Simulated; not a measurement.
# PO3H4, B3LYP: a self-consistent calculation at fixed positions

Program: an electronic-structure code (development build), plane waves with its own PAW datasets. The system is an isolated atom, molecule or cluster in a periodic box.

## Input

Lengths are in Å, energies in eV and positions fractional. Keys for the starting density, mixing and convergence are left out.

```yaml
crystal:
  lattice:
    - [12.431136, 0.0, 0.0]
    - [0.0, 12.431136, 0.0]
    - [0.0, 0.0, 12.431136]
  atoms:
    - { symbol: P, position: [0.5, 0.5, 0.5] }
    - { symbol: O, position: [0.628319909, 0.5, 0.552715976] }
    - { symbol: H, position: [0.647904776, 0.5, 0.628248054] }
    - { symbol: H, position: [0.695346941, 0.5, 0.512765522] }
    - { symbol: O, position: [0.435840046, 0.611128301, 0.552715976] }
    - { symbol: H, position: [0.426047612, 0.628089293, 0.628248054] }
    - { symbol: H, position: [0.402326529, 0.669175414, 0.512765522] }
    - { symbol: O, position: [0.442703157, 0.400758957, 0.547077013] }
kpoints:
  mp_grid: { grid: [1, 1, 1], shift: [0, 0, 0] }
magnetization:
  spin_polarized: false
scf:
  occupations: { method: fermi_dirac }
hamiltonian:
  pseudopotentials: { kind: paw }
  xc: b3lyp
total_charge: -1
basis:
  ecutwfc: 420
```

## Result

- Free energy: -2529.3092 eV per cell, -316.1637 eV per atom (its zero depends on the PAW datasets)
- Valence electrons: 28
- k-points at the start of the run: 1
- Spin: not polarised

Electrons near each atom are the smooth valence density's integral over a sphere (radii in Å: P 1.39, O 0.95, H 0.66). The spheres may overlap, only waves up to 11 Å⁻¹ are summed, and the values aren't ionic charges.

| Atom | Electrons |
|---|---|
| P 1 | 6.75 |
| O 2 | 6.12 |
| H 3 | 1.02 |
| H 4 | 1.02 |
| O 5 | 6.12 |
| H 6 | 1.02 |
| H 7 | 1.02 |
| O 8 | 5.79 |

Long-wave Fourier components of the smooth valence density, as its integral over the cell times exp(-iG·r), in electrons:

| h k l | d, Å | Re | Im |
|---|---|---|---|
| 0 0 1 | 12.431 | -25.1 | 7.34 |
| 0 1 0 | 12.431 | -23.2 | 1.87 |
| 1 0 0 | 12.431 | -22.5 | 0.49 |
| 0 1 1 | 8.790 | 20.2 | -7.34 |
| 0 1 -1 | 8.790 | 21.8 | 4.60 |
| 1 0 1 | 8.790 | 20.2 | -6.01 |
| 1 0 -1 | 8.790 | 20.7 | 5.46 |
| 1 1 0 | 8.790 | 19.5 | -3.15 |
| 1 -1 0 | 8.790 | 17.7 | -0.48 |
| 1 1 1 | 7.177 | -16.6 | 7.43 |
| 1 1 -1 | 7.177 | -19.0 | -2.45 |
| 1 -1 1 | 7.177 | -16.2 | 4.80 |
| 1 -1 -1 | 7.177 | -16.3 | -3.80 |
| 0 0 2 | 6.216 | 18.8 | -11.9 |

This state isn't known to be the ground state.
